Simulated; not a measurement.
# Cd2C2O6, PBE with spin-orbit coupling: a self-consistent calculation at fixed positions

Program: an electronic-structure code (development build), plane waves with its own PAW datasets. The cell is strained, with displaced atoms. It was generated, and needn't be a real material.

## Input

Lengths are in Å, energies in eV and positions fractional. Keys for the starting density, mixing and convergence are left out.

```yaml
crystal:
  lattice:
    - [1.879494, -4.718932, -0.074892]
    - [1.929366, -1.951431, -4.119565]
    - [4.041478, 2.019119, 4.089632]
  atoms:
    - { symbol: Cd, position: [0.991941, 0.000361, 0.001151] }
    - { symbol: Cd, position: [0.49292, 0.022242, 0.508913] }
    - { symbol: C, position: [0.746843, 0.489999, 0.757057] }
    - { symbol: C, position: [0.246482, 0.510666, 0.267222] }
    - { symbol: O, position: [0.224814, 0.521292, 0.764338] }
    - { symbol: O, position: [0.260569, 0.985662, 0.737607] }
    - { symbol: O, position: [0.75888, 0.996394, 0.745514] }
    - { symbol: O, position: [0.747323, 0.504393, 0.252995] }
    - { symbol: O, position: [0.744299, 0.99213, 0.266154] }
    - { symbol: O, position: [0.248601, 0.976693, 0.248292] }
kpoints:
  mp_grid: { grid: [4, 5, 4], shift: [0.5, 0.0, 0.0] }
magnetization:
  noncollinear: true
  spin_orbit: true
scf:
  occupations: { method: fermi_dirac }
hamiltonian:
  pseudopotentials: { kind: paw_fr }
  xc: pbe
basis:
  ecutwfc: 420
```

## Result

- Free energy: -20386.3993 eV per cell, -2038.6399 eV per atom (its zero depends on the PAW datasets)
- Energy extrapolated to zero smearing: -20386.2735 eV per cell
- Valence electrons: 84
- k-points at the start of the run: 40
- Spin: spinor wavefunctions, with every site's spin moment under 0.01 μB

Electrons near each atom are the smooth valence density's integral over a sphere (radii in Å: Cd 1.40, C 1.06, O 0.95). The spheres may overlap, only waves up to 11 Å⁻¹ are summed, and the values aren't ionic charges.

| Atom | Electrons |
|---|---|
| Cd 1 | 19.90 |
| Cd 2 | 19.92 |
| C 3 | 2.73 |
| C 4 | 2.72 |
| O 5 | 5.59 |
| O 6 | 5.44 |
| O 7 | 5.62 |
| O 8 | 5.50 |
| O 9 | 5.48 |
| O 10 | 5.57 |

Long-wave Fourier components of the smooth valence density, as its integral over the cell times exp(-iG·r), in electrons:

| h k l | d, Å | Re | Im |
|---|---|---|---|
| 0 0 1 | 5.390 | -0.86 | 0.85 |
| 1 0 0 | 4.245 | 0.54 | 0.16 |
| 1 1 0 | 4.147 | 0.88 | 2.32 |
| 0 1 -1 | 4.082 | -1.37 | 1.27 |
| 1 1 -1 | 3.949 | 35.8 | 0.14 |
| 0 1 0 | 3.743 | 34.8 | 0.19 |
| 1 0 1 | 3.712 | 34.8 | 0.84 |
| 1 0 -1 | 3.053 | 22.1 | 0.92 |
| 0 1 -2 | 2.918 | 21.3 | -0.55 |
| 1 1 1 | 2.875 | 20.8 | -1.56 |
| 0 0 2 | 2.695 | -2.84 | -0.29 |
| 1 1 -2 | 2.683 | 1.48 | 0.73 |
| 0 1 1 | 2.568 | -0.60 | 2.23 |
| 2 1 0 | 2.533 | 18.8 | 0.83 |

A later search on this cell and these settings reached a state 17 meV per atom lower, so the state above isn't the ground state.
